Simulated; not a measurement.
# B8Ir8Ca4, PBE: a self-consistent calculation at fixed positions

Program: an electronic-structure code (development build), plane waves with its own PAW datasets. The cell is a slab in vacuum. It was generated, and needn't be a real material.

## Input

Lengths are in Å, energies in eV and positions fractional. Keys for the starting density, mixing and convergence are left out.

```yaml
crystal:
  lattice:
    - [5.379235, 0.0, 0.0]
    - [-1.478936, -5.883591, 0.0]
    - [0.0, 0.0, 20.7592]
  atoms:
    - { symbol: B, position: [0.015018, 0.717663, 0.189956] }
    - { symbol: B, position: [0.499734, 0.356636, 0.414413] }
    - { symbol: B, position: [0.594799, 0.833196, 0.108247] }
    - { symbol: B, position: [0.060795, 0.491475, 0.3498] }
    - { symbol: B, position: [0.254752, 0.234279, 0.167603] }
    - { symbol: B, position: [0.684916, 0.941231, 0.402224] }
    - { symbol: B, position: [0.254637, 0.452153, 0.024447] }
    - { symbol: B, position: [0.653883, 0.121565, 0.25441] }
    - { symbol: Ir, position: [0.291734, 0.562867, 0.124878] }
    - { symbol: Ir, position: [0.715409, 0.216696, 0.346307] }
    - { symbol: Ir, position: [0.409897, 0.990169, 0.182821] }
    - { symbol: Ir, position: [0.856516, 0.660281, 0.415306] }
    - { symbol: Ir, position: [0.591792, 0.766456, 0.024575] }
    - { symbol: Ir, position: [0.026975, 0.393916, 0.244488] }
    - { symbol: Ir, position: [0.896848, 0.969839, 0.184838] }
    - { symbol: Ir, position: [0.349481, 0.631031, 0.398444] }
    - { symbol: Ca, position: [0.132678, 0.942307, 0.044585] }
    - { symbol: Ca, position: [0.582002, 0.605228, 0.25734] }
    - { symbol: Ca, position: [0.722565, 0.331115, 0.106533] }
    - { symbol: Ca, position: [0.200586, 0.021069, 0.31714] }
kpoints:
  mp_grid: { grid: [4, 3, 1], shift: [0.5, 0.0, 0.0] }
magnetization:
  spin_polarized: false
scf:
  occupations: { method: fermi_dirac }
  lower_state_search: "off"
hamiltonian:
  pseudopotentials: { kind: paw }
  xc: pbe
basis:
  ecutwfc: 420
```

## Result

- Free energy: -103996.5193 eV per cell, -5199.8260 eV per atom (its zero depends on the PAW datasets)
- Energy extrapolated to zero smearing: -103996.3698 eV per cell
- Valence electrons: 200
- k-points at the start of the run: 6
- Spin: not polarised

Electrons near each atom are the smooth valence density's integral over a sphere (radii in Å: B 1.15, Ir 1.40, Ca 1.40). The spheres may overlap, only waves up to 11 Å⁻¹ are summed, and the values aren't ionic charges.

| Atom | Electrons |
|---|---|
| B 1 | 3.34 |
| B 2 | 2.72 |
| B 3 | 3.70 |
| B 4 | 3.31 |
| B 5 | 3.26 |
| B 6 | 2.82 |
| B 7 | 2.42 |
| B 8 | 3.23 |
| Ir 9 | 16.30 |
| Ir 10 | 16.44 |
| Ir 11 | 16.62 |
| Ir 12 | 15.97 |
| Ir 13 | 16.24 |
| Ir 14 | 16.11 |
| Ir 15 | 16.58 |
| Ir 16 | 16.30 |
| Ca 17 | 8.46 |
| Ca 18 | 8.54 |
| Ca 19 | 8.51 |
| Ca 20 | 8.52 |

Long-wave Fourier components of the smooth valence density, as the integral over the cell of the density times exp(-iG·r), in electrons:

| h k l | d, Å | Re | Im |
|---|---|---|---|
| 0 0 1 | 20.759 | 18.7 | -138 |
| 0 0 2 | 10.380 | -22.8 | -7.63 |
| 0 0 3 | 6.920 | 3.86 | -34.7 |
| 0 1 0 | 5.884 | -5.31 | 21.8 |
| 0 1 1 | 5.661 | 17.6 | 7.87 |
| 0 1 -1 | 5.661 | 15.6 | 6.69 |
| 1 0 0 | 5.217 | -7.44 | 3.96 |
| 0 0 4 | 5.190 | -21.6 | 16.0 |
| 0 1 2 | 5.119 | -8.23 | 13.2 |
| 0 1 -2 | 5.119 | -11.8 | 46.9 |
| 1 0 1 | 5.060 | -8.12 | -11.6 |
| 1 0 -1 | 5.060 | -10.4 | -8.67 |
| 1 0 2 | 4.661 | -29.5 | 5.40 |
| 1 0 -2 | 4.661 | 0.12 | -0.50 |

This state isn't known to be the ground state.
